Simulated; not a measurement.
# Ba3In2Cl2O5, a composed functional: a self-consistent calculation at fixed positions

Program: an electronic-structure code (development build), plane waves with its own PAW datasets. The cell is a slab in vacuum. It was generated, and needn't be a real material.

## Input

Lengths are in Å, energies in eV and positions fractional. Keys for the starting density, mixing and convergence are left out.

```yaml
crystal:
  lattice:
    - [12.742737, 0.0, 0.0]
    - [0.696487, 4.253909, 0.0]
    - [0.0, 0.0, 15.787136]
  atoms:
    - { symbol: Ba, position: [0.037393, 0.445261, 0.168562] }
    - { symbol: Ba, position: [0.380731, 0.317385, 0.137138] }
    - { symbol: Ba, position: [0.715751, 0.616543, 0.228805] }
    - { symbol: In, position: [0.856097, 0.096171, 0.058389] }
    - { symbol: In, position: [0.165279, 0.95853, 0.018847] }
    - { symbol: Cl, position: [0.610354, 0.225807, 0.093019] }
    - { symbol: Cl, position: [0.477146, 0.72133, 0.261871] }
    - { symbol: O, position: [0.832032, 0.613444, 0.066663] }
    - { symbol: O, position: [0.879361, 0.053344, 0.198957] }
    - { symbol: O, position: [0.197913, 0.376306, 0.02047] }
    - { symbol: O, position: [0.21266, 0.871022, 0.148676] }
    - { symbol: O, position: [0.021847, 0.988173, 0.032302] }
kpoints:
  mp_grid: { grid: [2, 4, 1], shift: [0.0, 0.0, 0.0] }
magnetization:
  spin_polarized: false
scf:
  occupations: { method: fermi_dirac }
  lower_state_search: "off"
hamiltonian:
  pseudopotentials: { kind: paw }
  xc:
    exchange: { pbe: { weight: 1.0, kappa: 1.035, mu: 0.2708 } }
    correlation: pbe
basis:
  ecutwfc: 420
```

## Result

- Free energy: -34359.3562 eV per cell, -2863.2797 eV per atom (its zero depends on the PAW datasets)
- Energy extrapolated to zero smearing: -34359.3542 eV per cell
- Valence electrons: 100
- k-points at the start of the run: 6
- Spin: not polarised

Electrons near each atom are the smooth valence density's integral over a sphere (radii in Å: Ba 1.40, In 1.40, Cl 1.28, O 0.95). The spheres may overlap, only waves up to 11 Å⁻¹ are summed, and the values aren't ionic charges.

| Atom | Electrons |
|---|---|
| Ba 1 | 7.32 |
| Ba 2 | 7.33 |
| Ba 3 | 7.31 |
| In 4 | 11.39 |
| In 5 | 12.07 |
| Cl 6 | 6.23 |
| Cl 7 | 6.24 |
| O 8 | 5.55 |
| O 9 | 5.52 |
| O 10 | 5.61 |
| O 11 | 5.53 |
| O 12 | 5.74 |

Long-wave Fourier components of the smooth valence density, as its integral over the cell times exp(-iG·r), in electrons:

| h k l | d, Å | Re | Im |
|---|---|---|---|
| 0 0 1 | 15.787 | 64.6 | -56.4 |
| 1 0 0 | 12.575 | 18.9 | -0.13 |
| 1 0 1 | 9.836 | 27.9 | -7.88 |
| 1 0 -1 | 9.836 | 15.7 | -2.75 |
| 0 0 2 | 7.894 | 11.4 | -50.4 |
| 1 0 2 | 6.686 | 20.6 | -21.9 |
| 1 0 -2 | 6.686 | 16.9 | 1.66 |
| 2 0 0 | 6.288 | -7.36 | 0.82 |
| 2 0 1 | 5.841 | -3.93 | -2.25 |
| 2 0 -1 | 5.841 | -14.9 | -2.60 |
| 0 0 3 | 5.262 | 1.17 | -19.4 |
| 2 0 2 | 4.918 | -3.77 | -2.58 |
| 2 0 -2 | 4.918 | -14.2 | -12.2 |
| 1 0 3 | 4.854 | 6.46 | -16.4 |

This state isn't known to be the ground state.
